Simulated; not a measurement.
# N2Cu2Cr2, LDA: a self-consistent calculation at fixed positions

Program: an electronic-structure code (development build), plane waves with its own PAW datasets. The cell is a known structure type with other elements put in, at an estimated volume. It was generated, and needn't be a real material.

## Input

Lengths are in Å, energies in eV and positions fractional. Keys for the starting density, mixing and convergence are left out.

```yaml
crystal:
  lattice:
    - [2.92419461, 0.0, 0.0]
    - [0.0, 2.92419461, 0.0]
    - [0.0, 0.0, 7.11647149]
  atoms:
    - { symbol: "N", position: [0.0, 0.5, 0.35] }
    - { symbol: "N", position: [0.5, 0.0, 0.65] }
    - { symbol: Cu, position: [0.0, 0.5, 0.669], spin: 1.0 }
    - { symbol: Cu, position: [0.5, 0.0, 0.331], spin: 1.0 }
    - { symbol: Cr, position: [0.0, 0.5, 0.088], spin: 3.0 }
    - { symbol: Cr, position: [0.5, 0.0, 0.912], spin: 3.0 }
kpoints:
  mp_grid: { grid: [6, 6, 3], shift: [0.5, 0.5, 0.5] }
magnetization:
  spin_polarized: true
scf:
  occupations: { method: fermi_dirac, width: 0.0701 }
hamiltonian:
  pseudopotentials: { kind: paw }
  xc: lda
basis:
  ecutwfc: 420
```

## Result

- Free energy: -20503.2800 eV per cell, -3417.2133 eV per atom (its zero depends on the PAW datasets)
- Energy extrapolated to zero smearing: -20503.2386 eV per cell
- Valence electrons: 76
- k-points at the start of the run: 12
- Spin: collinear, with every site's spin moment under 0.01 μB

Electrons near each atom are the smooth valence density's integral over a sphere (radii in Å: N 1.02, Cu 1.40, Cr 1.40). The spheres may overlap, only waves up to 11 Å⁻¹ are summed, and the values aren't ionic charges.

| Atom | Electrons |
|---|---|
| N 1 | 4.84 |
| N 2 | 4.84 |
| Cu 3 | 19.08 |
| Cu 4 | 19.08 |
| Cr 5 | 14.12 |
| Cr 6 | 14.12 |

Long-wave Fourier components of the smooth valence density, as its integral over the cell times exp(-iG·r), in electrons:

| h k l | d, Å | Re | Im |
|---|---|---|---|
| 0 0 1 | 7.117 | -1.03 | 0.00 |
| 0 0 2 | 3.558 | -9.23 | 0.00 |
| 0 1 1 | 2.705 | 0.00 | -10.1 |
| 0 1 -1 | 2.705 | 0.00 | 10.1 |
| 1 0 1 | 2.705 | 0.00 | 10.1 |
| 1 0 -1 | 2.705 | 0.00 | -10.1 |
| 0 0 3 | 2.372 | 29.2 | 0.00 |
| 0 1 2 | 2.259 | 0.00 | 29.7 |
| 0 1 -2 | 2.259 | 0.00 | -29.7 |
| 1 0 2 | 2.259 | 0.00 | -29.7 |
| 1 0 -2 | 2.259 | 0.00 | 29.7 |
| 1 1 0 | 2.068 | -41.2 | 0.00 |
| 1 -1 0 | 2.068 | -41.2 | 0.00 |
| 1 1 1 | 1.986 | 2.26 | 0.00 |

This state isn't known to be the ground state.
